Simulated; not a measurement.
# GaFe2, PBE: a self-consistent calculation at fixed positions

Program: an electronic-structure code (development build), plane waves with its own PAW datasets. The cell is a crystal's, with a point defect. It was generated, and needn't be a real material.

## Input

Lengths are in Å, energies in eV and positions fractional. Keys for the starting density, mixing and convergence are left out.

```yaml
crystal:
  lattice:
    - [-0.006024, 2.93949, 2.924694]
    - [2.906267, -0.002963, 2.921633]
    - [2.881563, 2.911725, 0.021741]
  atoms:
    - { symbol: Ga, position: [0.972376, 0.977824, 0.022595] }
    - { symbol: Fe, position: [0.285322, 0.222709, 0.2475] }
    - { symbol: Fe, position: [0.766295, 0.679473, 0.828347] }
kpoints:
  mp_grid: { grid: [5, 5, 5], shift: [0.0, 0.0, 0.5] }
magnetization:
  spin_polarized: false
scf:
  occupations: { method: methfessel_paxton, width: 0.0591 }
  lower_state_search: "off"
hamiltonian:
  pseudopotentials: { kind: paw }
  xc: pbe
basis:
  ecutwfc: 420
```

## Result

- Free energy: -12740.9120 eV per cell, -4246.9707 eV per atom (its zero depends on the PAW datasets)
- Energy extrapolated to zero smearing: -12740.9117 eV per cell
- Valence electrons: 45
- k-points at the start of the run: 63
- Spin: not polarised

Electrons near each atom are the smooth valence density's integral over a sphere (radii in Å: Ga 1.40, Fe 1.40). The spheres may overlap, only waves up to 11 Å⁻¹ are summed, and the values aren't ionic charges.

| Atom | Electrons |
|---|---|
| Ga 1 | 12.42 |
| Fe 2 | 15.46 |
| Fe 3 | 15.44 |

Long-wave Fourier components of the smooth valence density, as its integral over the cell times exp(-iG·r), in electrons:

| h k l | d, Å | Re | Im |
|---|---|---|---|
| 1 0 0 | 3.377 | 8.03 | 1.93 |
| 0 1 0 | 3.372 | 6.37 | 0.32 |
| 1 1 1 | 3.367 | 8.05 | 1.79 |
| 0 0 1 | 3.334 | 15.4 | -2.79 |
| 1 0 1 | 2.927 | -11.3 | 8.92 |
| 1 1 0 | 2.912 | -13.2 | -0.40 |
| 0 1 1 | 2.897 | -13.2 | -1.56 |
| 2 1 1 | 2.073 | 23.5 | -1.99 |
| 1 -1 0 | 2.070 | 22.5 | -7.57 |
| 1 2 1 | 2.061 | 23.5 | 5.81 |
| 0 1 -1 | 2.056 | 20.4 | 10.2 |
| 1 1 2 | 2.048 | 22.5 | -5.12 |
| 1 0 -1 | 2.047 | 23.0 | 3.44 |
| 2 0 1 | 1.771 | 4.41 | 2.34 |

This state isn't known to be the ground state.
